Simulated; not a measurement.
# As4La4, r2SCAN: a self-consistent calculation at fixed positions

Program: an electronic-structure code (development build), plane waves with its own PAW datasets. The cell is strained, with displaced atoms. It was generated, and needn't be a real material.

## Input

Lengths are in Å, energies in eV and positions fractional. Keys for the starting density, mixing and convergence are left out.

```yaml
crystal:
  lattice:
    - [-3.204196, 6.273368, 3.030877]
    - [3.217174, -3.273838, 6.349041]
    - [3.186529, 3.150919, -0.046137]
  atoms:
    - { symbol: As, position: [0.029007, 0.989465, 0.005182] }
    - { symbol: As, position: [0.012857, 0.522303, 0.418093] }
    - { symbol: As, position: [0.450766, 0.743314, 0.703732] }
    - { symbol: As, position: [0.476462, 0.253853, 0.230716] }
    - { symbol: La, position: [0.279978, 0.379553, 0.852058] }
    - { symbol: La, position: [0.247641, 0.873656, 0.403027] }
    - { symbol: La, position: [0.758234, 0.139001, 0.533665] }
    - { symbol: La, position: [0.751452, 0.585757, 0.123069] }
kpoints:
  mp_grid: { grid: [3, 3, 4], shift: [0.5, 0.0, 0.5] }
magnetization:
  spin_polarized: false
scf:
  occupations: { method: gaussian, width: 0.0191 }
  lower_state_search: "off"
hamiltonian:
  pseudopotentials: { kind: paw }
  xc: r2scan
basis:
  ecutwfc: 500
```

## Result

- Free energy: -44529.5347 eV per cell, -5566.1918 eV per atom (its zero depends on the PAW datasets)
- Energy extrapolated to zero smearing: -44529.5347 eV per cell
- Valence electrons: 104
- k-points at the start of the run: 18
- Spin: not polarised

Electrons near each atom are the smooth valence density's integral over a sphere (radii in Å: As 1.40, La 1.40). The spheres may overlap, only waves up to 11 Å⁻¹ are summed, and the values aren't ionic charges.

| Atom | Electrons |
|---|---|
| As 1 | 14.11 |
| As 2 | 14.20 |
| As 3 | 14.20 |
| As 4 | 14.26 |
| La 5 | 8.17 |
| La 6 | 8.24 |
| La 7 | 8.06 |
| La 8 | 8.12 |

Long-wave Fourier components of the smooth valence density, as its integral over the cell times exp(-iG·r), in electrons:

| h k l | d, Å | Re | Im |
|---|---|---|---|
| 0 1 0 | 7.679 | -3.02 | 0.91 |
| 1 0 0 | 7.229 | -0.43 | -9.94 |
| 1 -1 0 | 5.876 | -2.56 | -6.89 |
| 1 1 0 | 4.810 | 6.35 | 1.23 |
| 0 0 1 | 4.306 | -3.56 | -8.61 |
| 1 0 1 | 4.254 | 7.94 | -7.21 |
| 1 -1 1 | 3.840 | 2.85 | -5.29 |
| 0 2 0 | 3.840 | 1.42 | -1.25 |
| 0 1 1 | 3.830 | -4.48 | -1.09 |
| 1 -2 0 | 3.709 | 24.1 | 6.23 |
| 0 1 -1 | 3.685 | 23.1 | -8.43 |
| 2 0 0 | 3.615 | 21.6 | 6.49 |
| 1 1 1 | 3.613 | 22.1 | 8.91 |
| 2 -1 0 | 3.553 | 0.84 | -5.28 |

This state isn't known to be the ground state.
